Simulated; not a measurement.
# SnMn3NBi2F6, r2SCAN +U: a self-consistent calculation at fixed positions

Program: an electronic-structure code (development build), plane waves with its own PAW datasets. The cell is a stack of two films. It was generated, and needn't be a real material.

## Input

Lengths are in Å, energies in eV and positions fractional. Keys for the starting density, mixing and convergence are left out.

```yaml
crystal:
  lattice:
    - [4.126036, -0.001817, 0.050211]
    - [-0.001817, 3.832547, 0.020438]
    - [0.135133, 0.055004, 11.465509]
  atoms:
    - { symbol: Sn, position: [0.246605, 0.967524, 0.093599] }
    - { symbol: Mn, position: [0.759293, 0.014552, 0.276196] }
    - { symbol: Mn, position: [0.768984, 0.478149, 0.094472] }
    - { symbol: Mn, position: [0.257221, 0.484162, 0.267091] }
    - { symbol: "N", position: [0.766285, 0.478867, 0.273581] }
    - { symbol: Bi, position: [0.547478, 0.839937, 0.490149] }
    - { symbol: Bi, position: [0.039424, 0.324253, 0.741346] }
    - { symbol: F, position: [0.080401, 0.331934, 0.483956] }
    - { symbol: F, position: [0.549702, 0.816787, 0.749792] }
    - { symbol: F, position: [0.043442, 0.786685, 0.621052] }
    - { symbol: F, position: [0.538195, 0.323912, 0.874378] }
    - { symbol: F, position: [0.580884, 0.320759, 0.625993] }
    - { symbol: F, position: [0.070299, 0.794895, 0.877756] }
kpoints:
  mp_grid: { grid: [4, 5, 2], shift: [0.0, 0.5, 0.5] }
magnetization:
  spin_polarized: false
scf:
  occupations: { method: fermi_dirac }
  lower_state_search: "off"
hamiltonian:
  pseudopotentials: { kind: paw }
  xc: r2scan
  hubbard: { projectors: atomic, sites: [{ species: Mn, l: d, u_eff: 3.62 }] }
basis:
  ecutwfc: 500
```

## Result

- Free energy: -47800.5401 eV per cell, -3676.9646 eV per atom (its zero depends on the PAW datasets)
- Energy extrapolated to zero smearing: -47800.5004 eV per cell
- Valence electrons: 136
- k-points at the start of the run: 20
- Spin: not polarised

Electrons near each atom are the smooth valence density's integral over a sphere (radii in Å: Sn 1.40, Mn 1.40, N 1.02, Bi 1.40, F 0.96). The spheres may overlap, only waves up to 11 Å⁻¹ are summed, and the values aren't ionic charges.

| Atom | Electrons |
|---|---|
| Sn 1 | 12.21 |
| Mn 2 | 15.12 |
| Mn 3 | 14.28 |
| Mn 4 | 14.56 |
| N 5 | 5.04 |
| Bi 6 | 12.44 |
| Bi 7 | 12.33 |
| F 8 | 6.67 |
| F 9 | 6.69 |
| F 10 | 6.75 |
| F 11 | 6.65 |
| F 12 | 6.73 |
| F 13 | 6.67 |

Eigenvalues of the Hubbard occupation matrices (for one spin):

- Mn 2 3d: 0.21 0.52 0.70 0.86 0.94
- Mn 3 3d: 0.10 0.22 0.88 0.90 0.97
- Mn 4 3d: 0.14 0.30 0.81 0.94 0.94

Long-wave Fourier components of the smooth valence density, as its integral over the cell times exp(-iG·r), in electrons:

| h k l | d, Å | Re | Im |
|---|---|---|---|
| 0 0 1 | 11.463 | -3.21 | -10.2 |
| 0 0 2 | 5.731 | -20.5 | -12.9 |
| 1 0 0 | 4.125 | 1.77 | 5.51 |
| 1 0 1 | 3.911 | 9.02 | 0.66 |
| 1 0 -1 | 3.852 | -1.20 | -3.09 |
| 0 1 0 | 3.832 | -7.76 | -1.60 |
| 0 0 3 | 3.821 | -7.30 | 2.61 |
| 0 1 1 | 3.646 | -3.83 | 0.09 |
| 0 1 -1 | 3.624 | -3.32 | -3.32 |
| 1 0 2 | 3.387 | -3.41 | -5.74 |
| 1 0 -2 | 3.311 | -7.15 | 0.56 |
| 0 1 2 | 3.201 | 6.19 | 10.4 |
| 0 1 -2 | 3.171 | 5.73 | 4.20 |
| 0 0 4 | 2.866 | 9.93 | -19.2 |

A later search on this cell and these settings reached a state 4.1 meV per atom lower, so the state above isn't the ground state.
